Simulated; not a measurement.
# MgCl2NH3, PBEsol: a self-consistent calculation at fixed positions

Program: an electronic-structure code (development build), plane waves with its own PAW datasets. The system is an isolated atom, molecule or cluster in a periodic box.

## Input

Lengths are in Å, energies in eV and positions fractional. Keys for the starting density, mixing and convergence are left out.

```yaml
crystal:
  lattice:
    - [14.161057, 0.0, 0.0]
    - [0.0, 13.056473, 0.0]
    - [0.0, 0.0, 13.410285]
  atoms:
    - { symbol: Mg, position: [0.480846412, 0.462295677, 0.5303493] }
    - { symbol: Cl, position: [0.362874171, 0.393573508, 0.422867427] }
    - { symbol: Cl, position: [0.421214926, 0.606426492, 0.616810387] }
    - { symbol: "N", position: [0.582392448, 0.50832588, 0.430218068] }
    - { symbol: H, position: [0.559843887, 0.570057088, 0.383189613] }
    - { symbol: H, position: [0.637125829, 0.542868533, 0.467466384] }
    - { symbol: H, position: [0.606878728, 0.460364875, 0.389442821] }
kpoints:
  mp_grid: { grid: [1, 1, 1], shift: [0.0, 0.0, 0.0] }
magnetization:
  spin_polarized: false
scf:
  occupations: { method: gaussian, width: 0.0147 }
  lower_state_search: "off"
hamiltonian:
  pseudopotentials: { kind: paw }
  xc: pbesol
basis:
  ecutwfc: 420
```

## Result

- Free energy: -4463.5163 eV per cell, -637.6452 eV per atom (its zero depends on the PAW datasets)
- Energy extrapolated to zero smearing: -4463.5163 eV per cell
- Valence electrons: 32
- k-points at the start of the run: 1
- Spin: not polarised

Electrons near each atom are the smooth valence density's integral over a sphere (radii in Å: Mg 1.40, Cl 1.28, N 1.02, H 0.66). The spheres may overlap, only waves up to 11 Å⁻¹ are summed, and the values aren't ionic charges.

| Atom | Electrons |
|---|---|
| Mg 1 | 9.06 |
| Cl 2 | 6.17 |
| Cl 3 | 6.17 |
| N 4 | 5.57 |
| H 5 | 0.84 |
| H 6 | 0.93 |
| H 7 | 1.20 |

Long-wave Fourier components of the smooth valence density, as its integral over the cell times exp(-iG·r), in electrons:

| h k l | d, Å | Re | Im |
|---|---|---|---|
| 1 0 0 | 14.161 | -26.6 | -6.11 |
| 0 0 1 | 13.410 | -27.4 | -0.23 |
| 0 1 0 | 13.056 | -27.6 | -1.48 |
| 1 0 1 | 9.737 | 24.5 | 4.01 |
| 1 0 -1 | 9.737 | 21.2 | 5.57 |
| 1 1 0 | 9.599 | 21.4 | 4.56 |
| 1 -1 0 | 9.599 | 25.0 | 3.45 |
| 0 1 1 | 9.355 | 19.6 | 2.61 |
| 0 1 -1 | 9.355 | 28.1 | 1.60 |
| 1 1 1 | 7.806 | -16.8 | -1.19 |
| 1 1 -1 | 7.806 | -19.8 | -7.47 |
| 1 -1 1 | 7.806 | -26.8 | -4.29 |
| 1 -1 -1 | 7.806 | -17.2 | 0.54 |
| 2 0 0 | 7.080 | 14.3 | 7.85 |

This state isn't known to be the ground state.
